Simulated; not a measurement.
# Sn8Li8, a composed functional: a self-consistent calculation at fixed positions

Program: an electronic-structure code (development build), plane waves with its own PAW datasets. The cell is a known structure type with other elements put in, then strained and with its atoms displaced. It was generated, and needn't be a real material.

## Input

Lengths are in Å, energies in eV and positions fractional. Keys for the starting density, mixing and convergence are left out.

```yaml
crystal:
  lattice:
    - [-0.029673, -0.014292, 6.462074]
    - [5.381362, -5.641844, 3.218055]
    - [5.256678, 5.487488, -3.268146]
  atoms:
    - { symbol: Sn, position: [0.575958, 0.17288, 0.069239] }
    - { symbol: Sn, position: [0.217518, 0.440809, 0.156806] }
    - { symbol: Sn, position: [0.194342, 0.325424, 0.434317] }
    - { symbol: Sn, position: [0.020674, 0.07035, 0.353431] }
    - { symbol: Sn, position: [0.374062, 0.889921, 0.925607] }
    - { symbol: Sn, position: [0.760577, 0.56435, 0.855305] }
    - { symbol: Sn, position: [0.815204, 0.665104, 0.513665] }
    - { symbol: Sn, position: [0.013973, 0.945244, 0.6677] }
    - { symbol: Li, position: [0.949985, 0.197121, 0.952057] }
    - { symbol: Li, position: [0.668692, 0.476694, 0.199826] }
    - { symbol: Li, position: [0.650338, 0.289385, 0.512674] }
    - { symbol: Li, position: [0.523026, 0.916463, 0.323604] }
    - { symbol: Li, position: [0.08257, 0.824149, 0.08009] }
    - { symbol: Li, position: [0.382239, 0.469929, 0.820215] }
    - { symbol: Li, position: [0.2687, 0.715786, 0.446716] }
    - { symbol: Li, position: [0.517295, 0.037765, 0.688585] }
kpoints:
  mp_grid: { grid: [3, 3, 3], shift: [0.0, 0.0, 0.0] }
magnetization:
  spin_polarized: false
scf:
  occupations: { method: fermi_dirac }
  lower_state_search: "off"
hamiltonian:
  pseudopotentials: { kind: paw }
  xc: { exchange: r2scan, correlation: pbe }
basis:
  ecutwfc: 500
```

## Result

- Free energy: -49949.9125 eV per cell, -3121.8695 eV per atom (its zero depends on the PAW datasets)
- Energy extrapolated to zero smearing: -49949.8852 eV per cell
- Valence electrons: 136
- k-points at the start of the run: 14
- Spin: not polarised

Electrons near each atom are the smooth valence density's integral over a sphere (radii in Å: Sn 1.40, Li 1.40). The spheres may overlap, only waves up to 11 Å⁻¹ are summed, and the values aren't ionic charges.

| Atom | Electrons |
|---|---|
| Sn 1 | 12.30 |
| Sn 2 | 12.33 |
| Sn 3 | 12.36 |
| Sn 4 | 12.36 |
| Sn 5 | 12.42 |
| Sn 6 | 12.16 |
| Sn 7 | 12.20 |
| Sn 8 | 12.45 |
| Li 9 | 2.52 |
| Li 10 | 2.56 |
| Li 11 | 2.53 |
| Li 12 | 2.58 |
| Li 13 | 2.50 |
| Li 14 | 2.46 |
| Li 15 | 2.49 |
| Li 16 | 2.44 |

Long-wave Fourier components of the smooth valence density, as its integral over the cell times exp(-iG·r), in electrons:

| h k l | d, Å | Re | Im |
|---|---|---|---|
| 0 1 0 | 7.794 | 3.86 | -4.57 |
| 0 0 1 | 7.576 | -1.08 | -4.45 |
| 1 1 -1 | 5.597 | -11.2 | -4.82 |
| 1 0 0 | 5.575 | 11.3 | -5.29 |
| 0 1 -1 | 5.556 | 21.3 | -7.87 |
| 1 0 -1 | 5.545 | -12.7 | 0.71 |
| 1 1 0 | 5.499 | -8.12 | -3.44 |
| 0 1 1 | 5.317 | -23.8 | 2.85 |
| 1 -1 0 | 3.946 | 13.4 | -8.90 |
| 1 2 -1 | 3.945 | 12.0 | 1.07 |
| 1 1 -2 | 3.904 | -53.6 | 5.18 |
| 0 2 0 | 3.897 | 13.8 | 1.96 |
| 1 -1 -1 | 3.891 | -50.4 | -3.72 |
| 1 0 1 | 3.873 | -39.1 | -2.67 |

This state isn't known to be the ground state.
